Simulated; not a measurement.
# Mg2Si2Ce, PBE: a self-consistent calculation at fixed positions

Program: an electronic-structure code (development build), plane waves with its own PAW datasets. The cell matches entry 1528260 of the Crystallography Open Database, at 1.023 times its volume per atom.

## Input

Lengths are in Å, energies in eV and positions fractional. Keys for the starting density, mixing and convergence are left out.

```yaml
crystal:
  lattice:
    - [4.282772, 0.0, 0.0]
    - [0.0, 4.282772, 0.0]
    - [0.0, 0.0, 5.809454]
  atoms:
    - { symbol: Mg, position: [0.0, 0.5, 0.5] }
    - { symbol: Mg, position: [0.5, 0.0, 0.5] }
    - { symbol: Si, position: [0.5, 0.5, 0.24] }
    - { symbol: Si, position: [0.5, 0.5, 0.76] }
    - { symbol: Ce, position: [0.0, 0.0, 0.0] }
kpoints:
  mp_grid: { grid: [4, 4, 3], shift: [0.0, 0.0, 0.0] }
magnetization:
  spin_polarized: false
scf:
  occupations: { method: fermi_dirac }
  lower_state_search: "off"
hamiltonian:
  pseudopotentials: { kind: paw }
  xc: pbe
basis:
  ecutwfc: 420
```

## Result

- Free energy: -11696.3475 eV per cell, -2339.2695 eV per atom (its zero depends on the PAW datasets)
- Energy extrapolated to zero smearing: -11696.2138 eV per cell
- Valence electrons: 40
- k-points at the start of the run: 12
- Spin: not polarised

Electrons near each atom are the smooth valence density's integral over a sphere (radii in Å: Mg 1.40, Si 1.40, Ce 1.40). The spheres may overlap, only waves up to 11 Å⁻¹ are summed, and the values aren't ionic charges.

| Atom | Electrons |
|---|---|
| Mg 1 | 9.18 |
| Mg 2 | 9.18 |
| Si 3 | 3.30 |
| Si 4 | 3.30 |
| Ce 5 | 9.25 |

Long-wave Fourier components of the smooth valence density, as its integral over the cell times exp(-iG·r), in electrons:

| h k l | d, Å | Re | Im |
|---|---|---|---|
| 0 0 1 | 5.809 | -8.38 | 0.00 |
| 0 1 0 | 4.283 | 2.76 | 0.00 |
| 1 0 0 | 4.283 | 2.76 | 0.00 |
| 0 1 1 | 3.447 | 5.43 | 0.00 |
| 0 1 -1 | 3.447 | 5.43 | 0.00 |
| 1 0 1 | 3.447 | 5.43 | 0.00 |
| 1 0 -1 | 3.447 | 5.43 | 0.00 |
| 1 1 0 | 3.028 | -7.50 | 0.00 |
| 1 -1 0 | 3.028 | -7.50 | 0.00 |
| 0 0 2 | 2.905 | 16.2 | 0.00 |
| 1 1 1 | 2.685 | 17.2 | 0.00 |
| 1 1 -1 | 2.685 | 17.2 | 0.00 |
| 1 -1 1 | 2.685 | 17.2 | 0.00 |
| 1 -1 -1 | 2.685 | 17.2 | 0.00 |

This state isn't known to be the ground state.
